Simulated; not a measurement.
# O4CaGeLi2, Hartree-Fock: a self-consistent calculation at fixed positions

Program: an electronic-structure code (development build), plane waves with its own PAW datasets. The cell matches entry 1529969 of the Crystallography Open Database, at 1.005 times its volume per atom.

## Input

Lengths are in Å, energies in eV and positions fractional. Keys for the starting density, mixing and convergence are left out.

```yaml
crystal:
  lattice:
    - [-2.574716, 2.574716, 3.302908]
    - [2.574716, -2.574716, 3.302908]
    - [2.574716, 2.574716, -3.302908]
  atoms:
    - { symbol: O, position: [0.348, 0.348, 0.398] }
    - { symbol: O, position: [0.652, 0.05, 0.0] }
    - { symbol: O, position: [0.95, 0.95, 0.602] }
    - { symbol: O, position: [0.05, 0.652, 0.0] }
    - { symbol: Ca, position: [0.5, 0.5, 0.0] }
    - { symbol: Ge, position: [0.0, 0.0, 0.0] }
    - { symbol: Li, position: [0.75, 0.25, 0.5] }
    - { symbol: Li, position: [0.25, 0.75, 0.5] }
kpoints:
  mp_grid: { grid: [3, 3, 3], shift: [0, 0, 0] }
magnetization:
  spin_polarized: false
scf:
  occupations: { method: fermi_dirac, width: 0.1291 }
hamiltonian:
  pseudopotentials: { kind: paw }
  xc: hf
basis:
  ecutwfc: 420
```

## Result

The hybrid ran on the mesh above. Its free energy and density were then corrected to a 5×5×5 mesh, by adding the change that a PBE run showed between the two meshes.

- Free energy: -8709.2240 eV per cell, -1088.6530 eV per atom (its zero depends on the PAW datasets)
- Valence electrons: 54
- k-points at the start of the run: 6
- Spin: not polarised

Electrons near each atom are the smooth valence density's integral over a sphere (radii in Å: O 0.95, Ca 1.40, Ge 1.40, Li 1.40). The spheres may overlap, only waves up to 11 Å⁻¹ are summed, and the values aren't ionic charges.

| Atom | Electrons |
|---|---|
| O 1 | 5.90 |
| O 2 | 5.90 |
| O 3 | 5.90 |
| O 4 | 5.90 |
| Ca 5 | 8.38 |
| Ge 6 | 15.07 |
| Li 7 | 3.70 |
| Li 8 | 3.70 |

Long-wave Fourier components of the smooth valence density, as its integral over the cell times exp(-iG·r), in electrons:

| h k l | d, Å | Re | Im |
|---|---|---|---|
| 0 1 0 | 4.061 | 7.94 | 0.00 |
| 0 1 -1 | 4.061 | 7.94 | 0.00 |
| 1 0 0 | 4.061 | 7.94 | 0.00 |
| 1 0 -1 | 4.061 | 7.94 | 0.00 |
| 0 0 1 | 3.641 | 14.7 | 0.00 |
| 1 -1 0 | 3.641 | 14.7 | 0.00 |
| 1 1 -1 | 3.303 | 6.03 | 0.00 |
| 1 -1 1 | 2.575 | 3.72 | 0.00 |
| 1 -1 -1 | 2.575 | 3.72 | 0.00 |
| 0 2 -1 | 2.446 | 16.0 | -13.7 |
| 1 1 0 | 2.446 | 16.0 | 13.7 |
| 1 1 -2 | 2.446 | 16.0 | 13.7 |
| 2 0 -1 | 2.446 | 16.0 | -13.7 |
| 0 1 1 | 2.175 | 1.70 | 6.38 |

This state isn't known to be the ground state.
